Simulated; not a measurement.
# ZnGeLi2, PBE: a self-consistent calculation at fixed positions

Program: an electronic-structure code (development build), plane waves with its own PAW datasets. The cell is strained, with displaced atoms. It was generated, and needn't be a real material.

## Input

Lengths are in Å, energies in eV and positions fractional. Keys for the starting density, mixing and convergence are left out.

```yaml
crystal:
  lattice:
    - [0.00203, 3.073919, 3.05895]
    - [3.040832, 0.00249, 3.058491]
    - [3.042696, 3.075324, 0.000625]
  atoms:
    - { symbol: Zn, position: [0.744781, 0.723178, 0.737949] }
    - { symbol: Ge, position: [0.505775, 0.497387, 0.532823] }
    - { symbol: Li, position: [0.990033, 0.034115, 0.962074] }
    - { symbol: Li, position: [0.160937, 0.274186, 0.26766] }
kpoints:
  mp_grid: { grid: [5, 5, 5], shift: [0.5, 0.5, 0.0] }
magnetization:
  spin_polarized: false
scf:
  occupations: { method: fermi_dirac }
  lower_state_search: "off"
hamiltonian:
  pseudopotentials: { kind: paw }
  xc: pbe
basis:
  ecutwfc: 420
```

## Result

- Free energy: -8024.3220 eV per cell, -2006.0805 eV per atom (its zero depends on the PAW datasets)
- Energy extrapolated to zero smearing: -8024.3178 eV per cell
- Valence electrons: 32
- k-points at the start of the run: 63
- Spin: not polarised

Electrons near each atom are the smooth valence density's integral over a sphere (radii in Å: Zn 1.40, Ge 1.40, Li 1.40). The spheres may overlap, only waves up to 11 Å⁻¹ are summed, and the values aren't ionic charges.

| Atom | Electrons |
|---|---|
| Zn 1 | 11.34 |
| Ge 2 | 13.03 |
| Li 3 | 2.86 |
| Li 4 | 2.96 |

Long-wave Fourier components of the smooth valence density, as the integral over the cell of the density times exp(-iG·r), in electrons:

| h k l | d, Å | Re | Im |
|---|---|---|---|
| 1 1 1 | 3.532 | -6.44 | -4.31 |
| 0 0 1 | 3.531 | -9.32 | 9.76 |
| 1 0 0 | 3.529 | -7.78 | 7.97 |
| 0 1 0 | 3.529 | -10.5 | 6.39 |
| 1 0 1 | 3.073 | 1.15 | -3.56 |
| 1 1 0 | 3.058 | 1.59 | -2.96 |
| 0 1 1 | 3.041 | 1.42 | -3.36 |
| 2 1 1 | 2.168 | 16.4 | 1.47 |
| 0 1 -1 | 2.167 | 17.2 | 1.59 |
| 1 1 2 | 2.163 | 16.3 | -0.08 |
| 1 -1 0 | 2.160 | 17.0 | 0.10 |
| 1 2 1 | 2.156 | 16.6 | 1.35 |
| 1 0 -1 | 2.156 | 17.0 | 1.66 |
| 2 1 2 | 1.851 | -6.00 | 8.04 |

This state isn't known to be the ground state.
